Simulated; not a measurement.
# CaMg2Sb2, PBE: a self-consistent calculation at fixed positions

Program: an electronic-structure code (development build), plane waves with its own PAW datasets. The cell matches entry 7221200 of the Crystallography Open Database, at 1.022 times its volume per atom.

## Input

Lengths are in Å, energies in eV and positions fractional. Keys for the starting density, mixing and convergence are left out.

```yaml
crystal:
  lattice:
    - [4.693363, 0.0, 0.0]
    - [-2.346681, 4.064573, 0.0]
    - [0.0, 0.0, 7.634268]
  atoms:
    - { symbol: Ca, position: [0.0, 0.0, 0.0] }
    - { symbol: Mg, position: [0.3333, 0.6667, 0.6315] }
    - { symbol: Mg, position: [0.6667, 0.3333, 0.3685] }
    - { symbol: Sb, position: [0.3333, 0.6667, 0.246] }
    - { symbol: Sb, position: [0.6667, 0.3333, 0.754] }
kpoints:
  mp_grid: { grid: [5, 5, 3], shift: [0.0, 0.0, 0.5] }
magnetization:
  spin_polarized: false
scf:
  occupations: { method: fermi_dirac }
  lower_state_search: "off"
hamiltonian:
  pseudopotentials: { kind: paw }
  xc: pbe
basis:
  ecutwfc: 420
```

## Result

- Free energy: -18637.0503 eV per cell, -3727.4101 eV per atom (its zero depends on the PAW datasets)
- Energy extrapolated to zero smearing: -18637.0499 eV per cell
- Valence electrons: 60
- k-points at the start of the run: 24
- Spin: not polarised

Electrons near each atom are the smooth valence density's integral over a sphere (radii in Å: Ca 1.40, Mg 1.40, Sb 1.40). The spheres may overlap, only waves up to 11 Å⁻¹ are summed, and the values aren't ionic charges.

| Atom | Electrons |
|---|---|
| Ca 1 | 8.35 |
| Mg 2 | 8.88 |
| Mg 3 | 8.88 |
| Sb 4 | 13.26 |
| Sb 5 | 13.26 |

Long-wave Fourier components of the smooth valence density, as its integral over the cell times exp(-iG·r), in electrons:

| h k l | d, Å | Re | Im |
|---|---|---|---|
| 0 0 1 | 7.634 | -3.02 | 0.00 |
| 0 1 0 | 4.065 | -12.2 | 0.00 |
| 1 0 0 | 4.065 | -12.2 | 0.00 |
| 1 -1 0 | 4.065 | -12.2 | 0.00 |
| 0 0 2 | 3.817 | -15.9 | 0.00 |
| 1 0 1 | 3.588 | 3.18 | 0.00 |
| 1 0 -1 | 3.588 | 19.3 | 0.00 |
| 0 1 1 | 3.588 | 19.3 | 0.00 |
| 0 1 -1 | 3.588 | 3.18 | 0.00 |
| 1 -1 1 | 3.588 | 19.3 | 0.00 |
| 1 -1 -1 | 3.588 | 3.19 | 0.00 |
| 0 1 2 | 2.783 | 26.6 | 0.00 |
| 0 1 -2 | 2.783 | 1.59 | 0.00 |
| 1 0 2 | 2.783 | 1.59 | 0.00 |

This state isn't known to be the ground state.
